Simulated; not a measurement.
# Rh3Ta, HSE06: a self-consistent calculation at fixed positions

Program: an electronic-structure code (development build), plane waves with its own PAW datasets. The cell is strained, with displaced atoms. It was generated, and needn't be a real material.

## Input

Lengths are in Å, energies in eV and positions fractional. Keys for the starting density, mixing and convergence are left out.

```yaml
crystal:
  lattice:
    - [3.861743, -0.012564, -0.011349]
    - [-0.012564, 3.837361, 0.010822]
    - [-0.011349, 0.010822, 3.88741]
  atoms:
    - { symbol: Rh, position: [0.051249, 0.553235, 0.547613], spin: 1.0 }
    - { symbol: Rh, position: [0.490336, 0.964484, 0.563888], spin: 1.0 }
    - { symbol: Rh, position: [0.482233, 0.5268, 0.041719], spin: 1.0 }
    - { symbol: Ta, position: [0.031183, 0.000584, 0.02107], spin: 0.0 }
kpoints:
  mp_grid: { grid: [3, 3, 3], shift: [0, 0, 0] }
magnetization:
  spin_polarized: true
scf:
  occupations: { method: fermi_dirac }
hamiltonian:
  pseudopotentials: { kind: paw }
  xc: hse06
basis:
  ecutwfc: 420
```

## Result

The hybrid ran on the mesh above. Its free energy and density were then corrected to a 5×5×5 mesh, by adding the change that a PBE run showed between the two meshes.

- Free energy: -29148.5003 eV per cell, -7287.1251 eV per atom (its zero depends on the PAW datasets)
- Valence electrons: 64
- k-points at the start of the run: 14
- Spin: collinear, with every site's spin moment under 0.01 μB

Electrons near each atom are the smooth valence density's integral over a sphere (radii in Å: Rh 1.40, Ta 1.40). The spheres may overlap, only waves up to 11 Å⁻¹ are summed, and the values aren't ionic charges.

| Atom | Electrons |
|---|---|
| Rh 1 | 16.79 |
| Rh 2 | 16.79 |
| Rh 3 | 16.70 |
| Ta 4 | 11.36 |

Long-wave Fourier components of the smooth valence density, as its integral over the cell times exp(-iG·r), in electrons:

| h k l | d, Å | Re | Im |
|---|---|---|---|
| 0 0 1 | 3.887 | -3.34 | 4.38 |
| 1 0 0 | 3.862 | -5.15 | -7.88 |
| 0 1 0 | 3.837 | -3.86 | 9.11 |
| 1 0 -1 | 2.748 | -4.46 | 0.59 |
| 0 1 1 | 2.739 | -5.00 | -0.70 |
| 1 0 1 | 2.732 | -3.02 | 2.03 |
| 1 -1 0 | 2.731 | -4.46 | 3.00 |
| 0 1 -1 | 2.723 | -2.25 | -6.26 |
| 1 1 0 | 2.713 | -1.78 | 1.56 |
| 1 -1 -1 | 2.243 | 25.9 | 8.04 |
| 1 -1 1 | 2.226 | 25.6 | -7.50 |
| 1 1 -1 | 2.225 | 24.9 | 3.49 |
| 1 1 1 | 2.225 | 23.4 | -11.0 |
| 0 0 2 | 1.944 | 18.2 | -12.1 |

This state isn't known to be the ground state.
